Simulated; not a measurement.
# Ir3Cl6, a composed functional: a self-consistent calculation at fixed positions

Program: an electronic-structure code (development build), plane waves with its own PAW datasets. The cell is a known structure type with other elements put in, at an estimated volume. It was generated, and needn't be a real material.

## Input

Lengths are in Å, energies in eV and positions fractional. Keys for the starting density, mixing and convergence are left out.

```yaml
crystal:
  lattice:
    - [6.48696557, 0.0, 0.0]
    - [-3.24348228, 5.61787715, 0.0]
    - [0.0, 0.0, 7.08146994]
  atoms:
    - { symbol: Ir, position: [0.5, 0.0, 0.0] }
    - { symbol: Ir, position: [0.5, 0.5, 0.33333] }
    - { symbol: Ir, position: [0.0, 0.5, 0.66667] }
    - { symbol: Cl, position: [0.415, 0.2075, 0.16667] }
    - { symbol: Cl, position: [0.2075, 0.415, 0.5] }
    - { symbol: Cl, position: [0.7925, 0.2075, 0.83334] }
    - { symbol: Cl, position: [0.585, 0.7925, 0.16667] }
    - { symbol: Cl, position: [0.7925, 0.585, 0.5] }
    - { symbol: Cl, position: [0.2075, 0.7925, 0.83334] }
kpoints:
  mp_grid: { grid: [3, 3, 3], shift: [0.0, 0.0, 0.5] }
magnetization:
  spin_polarized: false
scf:
  occupations: { method: fermi_dirac }
  lower_state_search: "off"
hamiltonian:
  pseudopotentials: { kind: paw }
  xc: { exchange: slater, correlation: pbe }
basis:
  ecutwfc: 420
```

## Result

- Free energy: -40869.0928 eV per cell, -4541.0103 eV per atom (its zero depends on the PAW datasets)
- Energy extrapolated to zero smearing: -40868.9965 eV per cell
- Valence electrons: 93
- k-points at the start of the run: 6
- Spin: not polarised

Electrons near each atom are the smooth valence density's integral over a sphere (radii in Å: Ir 1.40, Cl 1.28). The spheres may overlap, only waves up to 11 Å⁻¹ are summed, and the values aren't ionic charges.

| Atom | Electrons |
|---|---|
| Ir 1 | 17.11 |
| Ir 2 | 17.11 |
| Ir 3 | 17.11 |
| Cl 4 | 6.88 |
| Cl 5 | 6.88 |
| Cl 6 | 6.88 |
| Cl 7 | 6.88 |
| Cl 8 | 6.88 |
| Cl 9 | 6.88 |

Long-wave Fourier components of the smooth valence density, as its integral over the cell times exp(-iG·r), in electrons:

| h k l | d, Å | Re | Im |
|---|---|---|---|
| 0 1 0 | 5.618 | -18.1 | 0.00 |
| 1 0 0 | 5.618 | -18.1 | 0.00 |
| 1 -1 0 | 5.618 | -18.1 | 0.00 |
| 0 1 1 | 4.401 | 37.2 | 0.00 |
| 0 1 -1 | 4.401 | 37.2 | 0.00 |
| 1 0 1 | 4.401 | -18.6 | 32.2 |
| 1 0 -1 | 4.401 | -18.6 | -32.2 |
| 1 -1 1 | 4.401 | -18.6 | -32.2 |
| 1 -1 -1 | 4.401 | -18.6 | 32.2 |
| 1 1 0 | 3.244 | -13.9 | 0.00 |
| 1 -2 0 | 3.244 | -13.9 | 0.00 |
| 2 -1 0 | 3.244 | -13.9 | 0.00 |
| 0 1 2 | 2.995 | 12.0 | 0.00 |
| 0 1 -2 | 2.995 | 12.0 | 0.00 |

This state isn't known to be the ground state.
